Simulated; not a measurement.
# Sb3Lu, revPBE: a self-consistent calculation at fixed positions

Program: an electronic-structure code (development build), plane waves with its own PAW datasets. The cell is a known structure type with other elements put in, then strained and with its atoms displaced. It was generated, and needn't be a real material.

## Input

Lengths are in Å, energies in eV and positions fractional. Keys for the starting density, mixing and convergence are left out.

```yaml
crystal:
  lattice:
    - [4.404537, -0.025576, -0.012118]
    - [-0.025576, 4.463603, 0.02727]
    - [-0.012118, 0.02727, 4.426218]
  atoms:
    - { symbol: Sb, position: [0.056719, 0.533289, 0.452129] }
    - { symbol: Sb, position: [0.409027, 0.005575, 0.497742] }
    - { symbol: Sb, position: [0.457554, 0.438002, 0.998007] }
    - { symbol: Lu, position: [0.013932, 0.979066, 0.982492] }
kpoints:
  mp_grid: { grid: [4, 4, 4], shift: [0.5, 0.5, 0.0] }
magnetization:
  spin_polarized: false
scf:
  occupations: { method: gaussian, width: 0.2365 }
  lower_state_search: "off"
hamiltonian:
  pseudopotentials: { kind: paw }
  xc: revpbe
basis:
  ecutwfc: 420
```

## Result

- Free energy: -34210.8445 eV per cell, -8552.7111 eV per atom (its zero depends on the PAW datasets)
- Energy extrapolated to zero smearing: -34210.8176 eV per cell
- Valence electrons: 70
- k-points at the start of the run: 32
- Spin: not polarised

Electrons near each atom are the smooth valence density's integral over a sphere (radii in Å: Sb 1.40, Lu 1.40). The spheres may overlap, only waves up to 11 Å⁻¹ are summed, and the values aren't ionic charges.

| Atom | Electrons |
|---|---|
| Sb 1 | 13.42 |
| Sb 2 | 13.45 |
| Sb 3 | 13.35 |
| Lu 4 | 23.15 |

Long-wave Fourier components of the smooth valence density, as its integral over the cell times exp(-iG·r), in electrons:

| h k l | d, Å | Re | Im |
|---|---|---|---|
| 0 1 0 | 4.463 | 10.1 | 0.34 |
| 0 0 1 | 4.426 | 9.52 | -1.15 |
| 1 0 0 | 4.404 | 10.5 | -15.0 |
| 0 1 1 | 3.162 | 8.58 | 1.61 |
| 1 -1 0 | 3.153 | 9.69 | -9.00 |
| 1 0 -1 | 3.130 | 8.84 | 4.63 |
| 0 1 -1 | 3.124 | 7.80 | -7.04 |
| 1 1 0 | 3.117 | 9.12 | 6.49 |
| 1 0 1 | 3.114 | 7.23 | 3.33 |
| 1 -1 -1 | 2.583 | 35.9 | -5.16 |
| 1 1 1 | 2.554 | 35.2 | 9.09 |
| 1 -1 1 | 2.553 | 36.8 | 3.06 |
| 1 1 -1 | 2.543 | 33.0 | 1.54 |
| 0 2 0 | 2.232 | 30.9 | 5.08 |

This state isn't known to be the ground state.
